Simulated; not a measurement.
# TiS2, a composed functional: a self-consistent calculation at fixed positions

Program: an electronic-structure code (development build), plane waves with its own PAW datasets. The cell is a known structure type with other elements put in, at an estimated volume. It was generated, and needn't be a real material.

## Input

Lengths are in Å, energies in eV and positions fractional. Keys for the starting density, mixing and convergence are left out.

```yaml
crystal:
  lattice:
    - [3.34628, 0.0, 0.0]
    - [-1.67314, 2.897965, 0.0]
    - [0.0, 0.0, 5.678162]
  atoms:
    - { symbol: Ti, position: [0.0, 0.0, 0.0] }
    - { symbol: S, position: [0.3333, 0.6667, 0.25] }
    - { symbol: S, position: [0.6667, 0.3333, 0.75] }
kpoints:
  mp_grid: { grid: [4, 4, 2], shift: [0, 0, 0] }
magnetization:
  spin_polarized: false
scf:
  occupations: { method: fermi_dirac }
hamiltonian:
  pseudopotentials: { kind: paw }
  xc:
    exchange: pbe
    correlation: pbe
    exx: { coeff: 0.298, omega: 0.212 }
basis:
  ecutwfc: 420
```

## Result

The hybrid ran on the mesh above. Its free energy and density were then corrected to a 6×6×3 mesh, by adding the change that a PBE run showed between the two meshes.

- Free energy: -4308.4988 eV per cell, -1436.1663 eV per atom (its zero depends on the PAW datasets)
- Valence electrons: 24
- k-points at the start of the run: 14
- Spin: not polarised

Electrons near each atom are the smooth valence density's integral over a sphere (radii in Å: Ti 1.40, S 1.32). The spheres may overlap, only waves up to 11 Å⁻¹ are summed, and the values aren't ionic charges.

| Atom | Electrons |
|---|---|
| Ti 1 | 11.10 |
| S 2 | 5.46 |
| S 3 | 5.46 |

Long-wave Fourier components of the smooth valence density, as its integral over the cell times exp(-iG·r), in electrons:

| h k l | d, Å | Re | Im |
|---|---|---|---|
| 0 0 1 | 5.678 | 10.0 | 0.00 |
| 0 1 0 | 2.898 | 4.46 | 0.00 |
| 1 0 0 | 2.898 | 4.46 | 0.00 |
| 1 -1 0 | 2.898 | 4.45 | 0.00 |
| 0 0 2 | 2.839 | 2.08 | 0.00 |
| 0 1 1 | 2.581 | 9.58 | 0.00 |
| 0 1 -1 | 2.581 | 2.83 | 0.00 |
| 1 0 1 | 2.581 | 2.83 | 0.00 |
| 1 0 -1 | 2.581 | 9.58 | 0.00 |
| 1 -1 1 | 2.581 | 9.58 | 0.00 |
| 1 -1 -1 | 2.581 | 2.83 | 0.00 |
| 0 1 2 | 2.028 | 5.83 | 0.00 |
| 0 1 -2 | 2.028 | 5.54 | 0.00 |
| 1 0 2 | 2.028 | 5.54 | 0.00 |

This state isn't known to be the ground state.
